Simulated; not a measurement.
# S2O8Re2In2I2, r2SCAN +U: a self-consistent calculation at fixed positions

Program: an electronic-structure code (development build), plane waves with its own PAW datasets. The cell is a stack of two films. It was generated, and needn't be a real material.

## Input

Lengths are in Å, energies in eV and positions fractional. Keys for the starting density, mixing and convergence are left out.

```yaml
crystal:
  lattice:
    - [4.779352, -0.021778, 0.024657]
    - [0.030603, -6.793034, 0.089552]
    - [0.04755, -0.1229, 9.430585]
  atoms:
    - { symbol: S, position: [0.358064, 0.511688, 0.071767] }
    - { symbol: S, position: [0.37342, 0.020516, 0.395269] }
    - { symbol: O, position: [0.214755, 0.716177, 0.113955] }
    - { symbol: O, position: [0.511386, 0.212741, 0.356066] }
    - { symbol: O, position: [0.514668, 0.821086, 0.353408] }
    - { symbol: O, position: [0.225382, 0.330133, 0.124512] }
    - { symbol: Re, position: [0.862242, 0.768678, 0.234686] }
    - { symbol: Re, position: [0.870614, 0.268431, 0.233953] }
    - { symbol: O, position: [0.68111, 0.518337, 0.139134] }
    - { symbol: O, position: [0.056537, 0.016315, 0.336575] }
    - { symbol: O, position: [0.77459, 0.01916, 0.100354] }
    - { symbol: O, position: [0.970947, 0.515195, 0.372158] }
    - { symbol: In, position: [0.677113, 0.749254, 0.79265] }
    - { symbol: In, position: [0.188399, 0.394458, 0.894168] }
    - { symbol: I, position: [0.687087, 0.198295, 0.676431] }
    - { symbol: I, position: [0.197652, 0.703456, 0.538035] }
kpoints:
  mp_grid: { grid: [4, 3, 2], shift: [0.0, 0.0, 0.5] }
magnetization:
  spin_polarized: false
scf:
  occupations: { method: fermi_dirac }
  lower_state_search: "off"
hamiltonian:
  pseudopotentials: { kind: paw }
  xc: r2scan
  hubbard:
    projectors: all-electron-ortho-atomic
    sites: [{ species: Re, l: d, u: 2.67, j: 0.54 }]
basis:
  ecutwfc: 500
```

## Result

- Free energy: -54379.1687 eV per cell, -3398.6980 eV per atom (its zero depends on the PAW datasets)
- Energy extrapolated to zero smearing: -54379.0263 eV per cell
- Valence electrons: 150
- k-points at the start of the run: 12
- Spin: not polarised

Electrons near each atom are the smooth valence density's integral over a sphere (radii in Å: S 1.32, O 0.95, Re 1.40, In 1.40, I 1.40). The spheres may overlap, only waves up to 11 Å⁻¹ are summed, and the values aren't ionic charges.

| Atom | Electrons |
|---|---|
| S 1 | 8.07 |
| S 2 | 7.81 |
| O 3 | 5.81 |
| O 4 | 5.92 |
| O 5 | 5.91 |
| O 6 | 6.06 |
| Re 7 | 13.56 |
| Re 8 | 13.59 |
| O 9 | 5.82 |
| O 10 | 5.86 |
| O 11 | 5.53 |
| O 12 | 5.56 |
| In 13 | 11.22 |
| In 14 | 11.76 |
| I 15 | 15.04 |
| I 16 | 15.07 |

Eigenvalues of the Hubbard occupation matrices (for one spin):

- Re 7 5d: 0.24 0.31 0.37 0.79 0.90
- Re 8 5d: 0.24 0.27 0.34 0.85 0.93

Long-wave Fourier components of the smooth valence density, as its integral over the cell times exp(-iG·r), in electrons:

| h k l | d, Å | Re | Im |
|---|---|---|---|
| 0 0 1 | 9.428 | -3.90 | -30.3 |
| 0 1 0 | 6.791 | -8.65 | 4.28 |
| 0 1 1 | 5.580 | -12.7 | -11.1 |
| 0 1 -1 | 5.443 | -17.3 | -5.04 |
| 1 0 0 | 4.779 | 8.64 | 10.2 |
| 0 0 2 | 4.714 | -24.9 | -6.44 |
| 1 0 1 | 4.280 | 4.30 | -14.3 |
| 1 0 -1 | 4.245 | 0.04 | 19.3 |
| 1 1 0 | 3.925 | 1.29 | 17.6 |
| 0 1 2 | 3.921 | -10.8 | 12.1 |
| 1 -1 0 | 3.892 | -15.1 | 13.0 |
| 0 1 -2 | 3.826 | -7.19 | 5.60 |
| 1 1 1 | 3.654 | -20.0 | 0.08 |
| 1 -1 -1 | 3.606 | 35.0 | 21.7 |

This state isn't known to be the ground state.
